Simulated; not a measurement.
# O4Au2In2F, PBE: a self-consistent calculation at fixed positions

Program: an electronic-structure code (development build), plane waves with its own PAW datasets. The cell is a crystal's, with a point defect. It was generated, and needn't be a real material.

## Input

Lengths are in Å, energies in eV and positions fractional. Keys for the starting density, mixing and convergence are left out.

```yaml
crystal:
  lattice:
    - [1.904901, 3.016582, -0.11371]
    - [-1.697272, 2.896707, -0.005141]
    - [-0.407752, -0.257709, 13.177494]
  atoms:
    - { symbol: O, position: [0.372446, 0.313529, 0.087102] }
    - { symbol: O, position: [0.653914, 0.685346, 0.58258] }
    - { symbol: O, position: [0.331415, 0.303716, 0.412081] }
    - { symbol: O, position: [0.651052, 0.660004, 0.911214] }
    - { symbol: Au, position: [0.353375, 0.28345, 0.254342] }
    - { symbol: Au, position: [0.660196, 0.654809, 0.750266] }
    - { symbol: In, position: [0.981186, 0.986375, 0.981988] }
    - { symbol: In, position: [0.026476, 0.971064, 0.494207] }
    - { symbol: F, position: [0.254206, 0.287841, 0.621809] }
kpoints:
  mp_grid: { grid: [6, 6, 2], shift: [0.0, 0.0, 0.0] }
magnetization:
  spin_polarized: false
scf:
  occupations: { method: cold, width: 0.0191 }
  lower_state_search: "off"
hamiltonian:
  pseudopotentials: { kind: paw }
  xc: pbe
total_charge: -1
basis:
  ecutwfc: 420
```

## Result

- Free energy: -40555.5535 eV per cell, -4506.1726 eV per atom (its zero depends on the PAW datasets)
- Energy extrapolated to zero smearing: -40555.5533 eV per cell
- Valence electrons: 96
- k-points at the start of the run: 40
- Spin: not polarised

Electrons near each atom are the smooth valence density's integral over a sphere (radii in Å: O 0.95, Au 1.40, In 1.40, F 0.96). The spheres may overlap, only waves up to 11 Å⁻¹ are summed, and the values aren't ionic charges.

| Atom | Electrons |
|---|---|
| O 1 | 5.52 |
| O 2 | 5.57 |
| O 3 | 5.63 |
| O 4 | 5.65 |
| Au 5 | 17.78 |
| Au 6 | 17.76 |
| In 7 | 11.42 |
| In 8 | 11.43 |
| F 9 | 6.70 |

Long-wave Fourier components of the smooth valence density, as its integral over the cell times exp(-iG·r), in electrons:

| h k l | d, Å | Re | Im |
|---|---|---|---|
| 0 0 1 | 13.152 | -5.65 | 5.64 |
| 0 0 2 | 6.576 | -1.10 | -2.21 |
| 0 0 3 | 4.384 | 4.23 | 6.70 |
| 0 0 4 | 3.288 | 24.3 | 2.20 |
| 1 0 0 | 3.162 | -9.32 | -5.18 |
| 1 0 -1 | 3.126 | 23.2 | 5.50 |
| 1 0 1 | 3.026 | -23.6 | 8.28 |
| 0 1 0 | 2.981 | -2.80 | -5.51 |
| 1 1 0 | 2.950 | -11.2 | 0.72 |
| 1 0 -2 | 2.933 | 27.1 | -3.48 |
| 0 1 1 | 2.926 | -24.8 | -1.67 |
| 1 1 -1 | 2.901 | -20.2 | 0.20 |
| 0 1 -1 | 2.888 | 25.2 | 7.90 |
| 1 1 1 | 2.856 | 30.5 | 0.64 |

This state isn't known to be the ground state.
